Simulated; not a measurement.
# SbRhMn, PBE: a self-consistent calculation at fixed positions

Program: an electronic-structure code (development build), plane waves with its own PAW datasets. The cell is strained, with displaced atoms. It was generated, and needn't be a real material.

## Input

Lengths are in Å, energies in eV and positions fractional. Keys for the starting density, mixing and convergence are left out.

```yaml
crystal:
  lattice:
    - [0.06785, 3.063921, 2.963557]
    - [3.020579, 0.045704, 2.985703]
    - [3.080288, 3.145775, -0.014004]
  atoms:
    - { symbol: Sb, position: [0.008792, 0.98546, 0.041175] }
    - { symbol: Rh, position: [0.260442, 0.269656, 0.213403] }
    - { symbol: Mn, position: [0.502725, 0.529179, 0.459069] }
kpoints:
  mp_grid: { grid: [5, 5, 5], shift: [0.0, 0.0, 0.5] }
magnetization:
  spin_polarized: false
scf:
  occupations: { method: fermi_dirac }
  lower_state_search: "off"
hamiltonian:
  pseudopotentials: { kind: paw }
  xc: pbe
basis:
  ecutwfc: 420
```

## Result

- Free energy: -16785.2221 eV per cell, -5595.0740 eV per atom (its zero depends on the PAW datasets)
- Energy extrapolated to zero smearing: -16785.0936 eV per cell
- Valence electrons: 47
- k-points at the start of the run: 63
- Spin: not polarised

Electrons near each atom are the smooth valence density's integral over a sphere (radii in Å: Sb 1.40, Rh 1.40, Mn 1.40). The spheres may overlap, only waves up to 11 Å⁻¹ are summed, and the values aren't ionic charges.

| Atom | Electrons |
|---|---|
| Sb 1 | 13.34 |
| Rh 2 | 16.59 |
| Mn 3 | 14.38 |

Long-wave Fourier components of the smooth valence density, as its integral over the cell times exp(-iG·r), in electrons:

| h k l | d, Å | Re | Im |
|---|---|---|---|
| 0 0 1 | 3.552 | 1.48 | -17.3 |
| 1 1 1 | 3.531 | -2.10 | 9.22 |
| 0 1 0 | 3.462 | -2.73 | -8.87 |
| 1 0 0 | 3.429 | -2.20 | -12.2 |
| 1 0 1 | 3.080 | 8.03 | -2.07 |
| 0 1 1 | 3.014 | 8.45 | -1.85 |
| 1 1 0 | 2.982 | 8.47 | 0.25 |
| 1 1 2 | 2.201 | 21.0 | 1.56 |
| 0 1 -1 | 2.155 | 20.2 | -3.82 |
| 2 1 1 | 2.129 | 21.2 | -1.58 |
| 1 2 1 | 2.123 | 21.3 | -2.42 |
| 1 0 -1 | 2.116 | 20.7 | -2.99 |
| 1 -1 0 | 2.111 | 21.1 | 0.82 |
| 1 0 2 | 1.875 | -3.92 | -0.87 |

This state isn't known to be the ground state.
